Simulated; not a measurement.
# Ba2F2Zn2Sb2, PBE: a self-consistent calculation at fixed positions

Program: an electronic-structure code (development build), plane waves with its own PAW datasets. The cell matches entry 7203813 of the Crystallography Open Database, at 1.039 times its volume per atom.

## Input

Lengths are in Å, energies in eV and positions fractional. Keys for the starting density, mixing and convergence are left out.

```yaml
crystal:
  lattice:
    - [4.495719, 0.0, 0.0]
    - [0.0, 4.495719, 0.0]
    - [0.0, 0.0, 9.90531]
  atoms:
    - { symbol: Ba, position: [0.75, 0.75, 0.35079] }
    - { symbol: Ba, position: [0.25, 0.25, 0.64921] }
    - { symbol: F, position: [0.25, 0.75, 0.5] }
    - { symbol: F, position: [0.75, 0.25, 0.5] }
    - { symbol: Zn, position: [0.25, 0.75, 0.0] }
    - { symbol: Zn, position: [0.75, 0.25, 0.0] }
    - { symbol: Sb, position: [0.25, 0.25, 0.16604] }
    - { symbol: Sb, position: [0.75, 0.75, 0.83396] }
kpoints:
  mp_grid: { grid: [4, 4, 2], shift: [0.0, 0.0, 0.0] }
magnetization:
  spin_polarized: false
scf:
  occupations: { method: fermi_dirac }
  lower_state_search: "off"
hamiltonian:
  pseudopotentials: { kind: paw }
  xc: pbe
basis:
  ecutwfc: 420
```

## Result

- Free energy: -33131.6973 eV per cell, -4141.4622 eV per atom (its zero depends on the PAW datasets)
- Energy extrapolated to zero smearing: -33131.6817 eV per cell
- Valence electrons: 88
- k-points at the start of the run: 12
- Spin: not polarised

Electrons near each atom are the smooth valence density's integral over a sphere (radii in Å: Ba 1.40, F 0.96, Zn 1.40, Sb 1.40). The spheres may overlap, only waves up to 11 Å⁻¹ are summed, and the values aren't ionic charges.

| Atom | Electrons |
|---|---|
| Ba 1 | 7.35 |
| Ba 2 | 7.35 |
| F 3 | 6.69 |
| F 4 | 6.69 |
| Zn 5 | 11.14 |
| Zn 6 | 11.14 |
| Sb 7 | 13.19 |
| Sb 8 | 13.19 |

Long-wave Fourier components of the smooth valence density, as its integral over the cell times exp(-iG·r), in electrons:

| h k l | d, Å | Re | Im |
|---|---|---|---|
| 0 0 1 | 9.905 | 13.1 | 0.00 |
| 0 0 2 | 4.953 | 17.8 | 0.00 |
| 0 1 1 | 4.094 | -10.6 | 0.00 |
| 0 1 -1 | 4.094 | 10.6 | 0.00 |
| 1 0 1 | 4.094 | -10.6 | 0.00 |
| 1 0 -1 | 4.094 | 10.6 | 0.00 |
| 0 1 2 | 3.329 | -24.6 | 0.00 |
| 0 1 -2 | 3.329 | 24.6 | 0.00 |
| 1 0 2 | 3.329 | -24.6 | 0.00 |
| 1 0 -2 | 3.329 | 24.6 | 0.00 |
| 0 0 3 | 3.302 | -5.47 | 0.00 |
| 1 1 0 | 3.179 | 2.54 | 0.00 |
| 1 -1 0 | 3.179 | -2.54 | 0.00 |
| 1 1 1 | 3.027 | 0.93 | 0.00 |

This state isn't known to be the ground state.
